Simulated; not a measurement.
# Bi2K2B12, PBE: a self-consistent calculation at fixed positions

Program: an electronic-structure code (development build), plane waves with its own PAW datasets. The cell is a known structure type with other elements put in, at an estimated volume. It was generated, and needn't be a real material.

## Input

Lengths are in Å, energies in eV and positions fractional. Keys for the starting density, mixing and convergence are left out.

```yaml
crystal:
  lattice:
    - [4.858709, 0.0, 0.0]
    - [0.0, 4.858709, 0.0]
    - [0.0, 0.0, 9.323017]
  atoms:
    - { symbol: Bi, position: [0.0, 0.0, 0.25] }
    - { symbol: Bi, position: [0.0, 0.0, 0.75] }
    - { symbol: K, position: [0.5, 0.5, 0.0] }
    - { symbol: K, position: [0.5, 0.5, 0.5] }
    - { symbol: B, position: [0.29, 0.71, 0.25] }
    - { symbol: B, position: [0.71, 0.71, 0.75] }
    - { symbol: B, position: [0.71, 0.29, 0.25] }
    - { symbol: B, position: [0.29, 0.29, 0.75] }
    - { symbol: B, position: [0.28, 0.13, 0.11] }
    - { symbol: B, position: [0.13, 0.72, 0.89] }
    - { symbol: B, position: [0.72, 0.87, 0.11] }
    - { symbol: B, position: [0.87, 0.28, 0.89] }
    - { symbol: B, position: [0.72, 0.13, 0.61] }
    - { symbol: B, position: [0.87, 0.72, 0.39] }
    - { symbol: B, position: [0.28, 0.87, 0.61] }
    - { symbol: B, position: [0.13, 0.28, 0.39] }
kpoints:
  mp_grid: { grid: [4, 4, 2], shift: [0.5, 0.5, 0.5] }
magnetization:
  spin_polarized: false
scf:
  occupations: { method: fermi_dirac }
  lower_state_search: "off"
hamiltonian:
  pseudopotentials: { kind: paw }
  xc: pbe
basis:
  ecutwfc: 420
```

## Result

- Free energy: -29680.5813 eV per cell, -1855.0363 eV per atom (its zero depends on the PAW datasets)
- Energy extrapolated to zero smearing: -29680.4661 eV per cell
- Valence electrons: 84
- k-points at the start of the run: 3
- Spin: not polarised

Electrons near each atom are the smooth valence density's integral over a sphere (radii in Å: Bi 1.40, K 1.40, B 1.15). The spheres may overlap, only waves up to 11 Å⁻¹ are summed, and the values aren't ionic charges.

| Atom | Electrons |
|---|---|
| Bi 1 | 14.32 |
| Bi 2 | 14.32 |
| K 3 | 8.35 |
| K 4 | 8.35 |
| B 5 | 2.55 |
| B 6 | 2.55 |
| B 7 | 2.55 |
| B 8 | 2.55 |
| B 9 | 2.59 |
| B 10 | 2.59 |
| B 11 | 2.59 |
| B 12 | 2.59 |
| B 13 | 2.59 |
| B 14 | 2.59 |
| B 15 | 2.59 |
| B 16 | 2.59 |

Long-wave Fourier components of the smooth valence density, as its integral over the cell times exp(-iG·r), in electrons:

| h k l | d, Å | Re | Im |
|---|---|---|---|
| 0 1 0 | 4.859 | 10.7 | 0.00 |
| 1 0 0 | 4.859 | 10.7 | 0.00 |
| 0 0 2 | 4.662 | -13.5 | 0.00 |
| 1 1 0 | 3.436 | 27.9 | 0.00 |
| 1 -1 0 | 3.436 | 27.9 | 0.00 |
| 0 1 2 | 3.364 | -26.5 | -5.30 |
| 0 1 -2 | 3.364 | -26.5 | 5.30 |
| 1 0 2 | 3.364 | -26.5 | 5.30 |
| 1 0 -2 | 3.364 | -26.5 | -5.30 |
| 1 1 1 | 3.224 | 0.00 | -0.02 |
| 1 1 -1 | 3.224 | 0.00 | 0.02 |
| 1 -1 1 | 3.224 | 0.00 | 0.02 |
| 1 -1 -1 | 3.224 | 0.00 | -0.02 |
| 1 1 2 | 2.766 | -5.58 | 0.00 |

This state isn't known to be the ground state.
